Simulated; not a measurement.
# Si4O8, r2SCAN: a self-consistent calculation at fixed positions

Program: an electronic-structure code (development build), plane waves with its own PAW datasets. The cell matches entry 9017338 of the Crystallography Open Database, at 0.987 times its volume per atom.

## Input

Lengths are in Å, energies in eV and positions fractional. Keys for the starting density, mixing and convergence are left out.

```yaml
crystal:
  lattice:
    - [4.95133953, 0.0, 0.0]
    - [0.0, 4.95133953, 0.0]
    - [0.0, 0.0, 6.89595033]
  atoms:
    - { symbol: Si, position: [0.3007, 0.3007, 0.0] }
    - { symbol: Si, position: [0.1993, 0.8007, 0.25] }
    - { symbol: Si, position: [0.6993, 0.6993, 0.5] }
    - { symbol: Si, position: [0.8007, 0.1993, 0.75] }
    - { symbol: O, position: [0.239, 0.1041, 0.1787] }
    - { symbol: O, position: [0.3959, 0.739, 0.4287] }
    - { symbol: O, position: [0.761, 0.8959, 0.6787] }
    - { symbol: O, position: [0.6041, 0.261, 0.9287] }
    - { symbol: O, position: [0.739, 0.3959, 0.5713] }
    - { symbol: O, position: [0.8959, 0.761, 0.3213] }
    - { symbol: O, position: [0.261, 0.6041, 0.0713] }
    - { symbol: O, position: [0.1041, 0.239, 0.8213] }
kpoints:
  mp_grid: { grid: [4, 4, 3], shift: [0.5, 0.5, 0.0] }
magnetization:
  spin_polarized: false
scf:
  occupations: { method: fermi_dirac }
  lower_state_search: "off"
hamiltonian:
  pseudopotentials: { kind: paw }
  xc: r2scan
basis:
  ecutwfc: 500
```

## Result

- Free energy: -7120.2207 eV per cell, -593.3517 eV per atom (its zero depends on the PAW datasets)
- Energy extrapolated to zero smearing: -7120.2207 eV per cell
- Valence electrons: 64
- k-points at the start of the run: 6
- Spin: not polarised

Electrons near each atom are the smooth valence density's integral over a sphere (radii in Å: Si 1.40, O 0.95). The spheres may overlap, only waves up to 11 Å⁻¹ are summed, and the values aren't ionic charges.

| Atom | Electrons |
|---|---|
| Si 1 | 7.70 |
| Si 2 | 7.70 |
| Si 3 | 7.70 |
| Si 4 | 7.70 |
| O 5 | 6.05 |
| O 6 | 6.05 |
| O 7 | 6.05 |
| O 8 | 6.05 |
| O 9 | 6.05 |
| O 10 | 6.05 |
| O 11 | 6.05 |
| O 12 | 6.05 |

Long-wave Fourier components of the smooth valence density, as its integral over the cell times exp(-iG·r), in electrons:

| h k l | d, Å | Re | Im |
|---|---|---|---|
| 0 1 1 | 4.022 | 14.0 | -14.0 |
| 0 1 -1 | 4.022 | -14.0 | -14.0 |
| 1 0 1 | 4.022 | -14.0 | -14.0 |
| 1 0 -1 | 4.022 | 14.0 | -14.0 |
| 1 1 0 | 3.501 | 2.62 | 0.00 |
| 1 -1 0 | 3.501 | 2.62 | 0.00 |
| 1 1 1 | 3.122 | 0.00 | 6.96 |
| 1 1 -1 | 3.122 | 0.00 | 6.96 |
| 1 -1 1 | 3.122 | -6.96 | 0.00 |
| 1 -1 -1 | 3.122 | 6.96 | 0.00 |
| 0 1 2 | 2.829 | -10.4 | 0.00 |
| 0 1 -2 | 2.829 | -10.4 | 0.00 |
| 1 0 2 | 2.829 | -10.4 | 0.00 |
| 1 0 -2 | 2.829 | -10.4 | 0.00 |

This state isn't known to be the ground state.
